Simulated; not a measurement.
# Nd2Ba2Fe4O10, PBE: a self-consistent calculation at fixed positions

Program: an electronic-structure code (development build), plane waves with its own PAW datasets. The cell is disordered. It was generated, and needn't be a real material.

## Input

Lengths are in Å, energies in eV and positions fractional. Keys for the starting density, mixing and convergence are left out.

```yaml
crystal:
  lattice:
    - [7.222206, -0.258481, -0.697704]
    - [-0.146759, 5.965975, 1.617862]
    - [-0.460008, -0.569709, 5.602189]
  atoms:
    - { symbol: Nd, position: [0.337544, 0.703536, 0.419957] }
    - { symbol: Nd, position: [0.605704, 0.315056, 0.723379] }
    - { symbol: Ba, position: [0.2382, 0.435966, 0.948343] }
    - { symbol: Ba, position: [0.879993, 0.775528, 0.705557] }
    - { symbol: Fe, position: [0.567894, 0.775371, 0.00973] }
    - { symbol: Fe, position: [0.926237, 0.117183, 0.015082] }
    - { symbol: Fe, position: [0.491082, 0.135801, 0.282894] }
    - { symbol: Fe, position: [0.956631, 0.25625, 0.58154] }
    - { symbol: O, position: [0.560616, 0.932074, 0.659526] }
    - { symbol: O, position: [0.825523, 0.066027, 0.332536] }
    - { symbol: O, position: [0.786741, 0.571396, 0.102946] }
    - { symbol: O, position: [0.148854, 0.111496, 0.425512] }
    - { symbol: O, position: [0.234461, 0.84783, 0.75449] }
    - { symbol: O, position: [0.920311, 0.558768, 0.372912] }
    - { symbol: O, position: [0.039088, 0.887595, 0.331714] }
    - { symbol: O, position: [0.026292, 0.697479, 0.153527] }
    - { symbol: O, position: [0.161205, 0.940754, 0.076892] }
    - { symbol: O, position: [0.719277, 0.354793, 0.288946] }
kpoints:
  mp_grid: { grid: [3, 3, 4], shift: [0.0, 0.0, 0.5] }
magnetization:
  spin_polarized: false
scf:
  occupations: { method: fermi_dirac }
  lower_state_search: "off"
hamiltonian:
  pseudopotentials: { kind: paw }
  xc: pbe
basis:
  ecutwfc: 420
```

## Result

- Free energy: -50124.3540 eV per cell, -2784.6863 eV per atom (its zero depends on the PAW datasets)
- Energy extrapolated to zero smearing: -50123.5711 eV per cell
- Valence electrons: 172
- k-points at the start of the run: 18
- Spin: not polarised

Electrons near each atom are the smooth valence density's integral over a sphere (radii in Å: Nd 1.40, Ba 1.40, Fe 1.40, O 0.95). The spheres may overlap, only waves up to 11 Å⁻¹ are summed, and the values aren't ionic charges.

| Atom | Electrons |
|---|---|
| Nd 1 | 11.66 |
| Nd 2 | 11.63 |
| Ba 3 | 7.56 |
| Ba 4 | 7.62 |
| Fe 5 | 15.42 |
| Fe 6 | 15.72 |
| Fe 7 | 15.40 |
| Fe 8 | 15.79 |
| O 9 | 5.59 |
| O 10 | 5.53 |
| O 11 | 5.56 |
| O 12 | 5.46 |
| O 13 | 5.48 |
| O 14 | 5.59 |
| O 15 | 5.57 |
| O 16 | 5.62 |
| O 17 | 5.50 |
| O 18 | 5.51 |

Long-wave Fourier components of the smooth valence density, as the integral over the cell of the density times exp(-iG·r), in electrons:

| h k l | d, Å | Re | Im |
|---|---|---|---|
| 1 0 0 | 7.140 | 10.6 | 14.3 |
| 0 1 0 | 6.090 | 20.7 | -4.08 |
| 0 0 1 | 5.500 | 0.67 | -15.8 |
| 1 -1 0 | 4.768 | -12.9 | 5.51 |
| 1 0 -1 | 4.744 | -2.30 | 6.62 |
| 1 1 0 | 4.510 | 18.1 | -13.7 |
| 0 1 1 | 4.432 | 3.38 | 8.12 |
| 1 -1 -1 | 4.093 | 34.5 | 3.71 |
| 1 0 1 | 4.052 | -5.59 | 4.43 |
| 0 1 -1 | 3.803 | 0.75 | 21.4 |
| 2 0 0 | 3.570 | 27.7 | 3.11 |
| 1 1 1 | 3.506 | 4.32 | 1.38 |
| 1 1 -1 | 3.469 | -9.59 | -4.04 |
| 1 -1 1 | 3.255 | 0.63 | 11.1 |

This state isn't known to be the ground state. Spin polarisation was switched off, and a magnetic state may lie much lower.
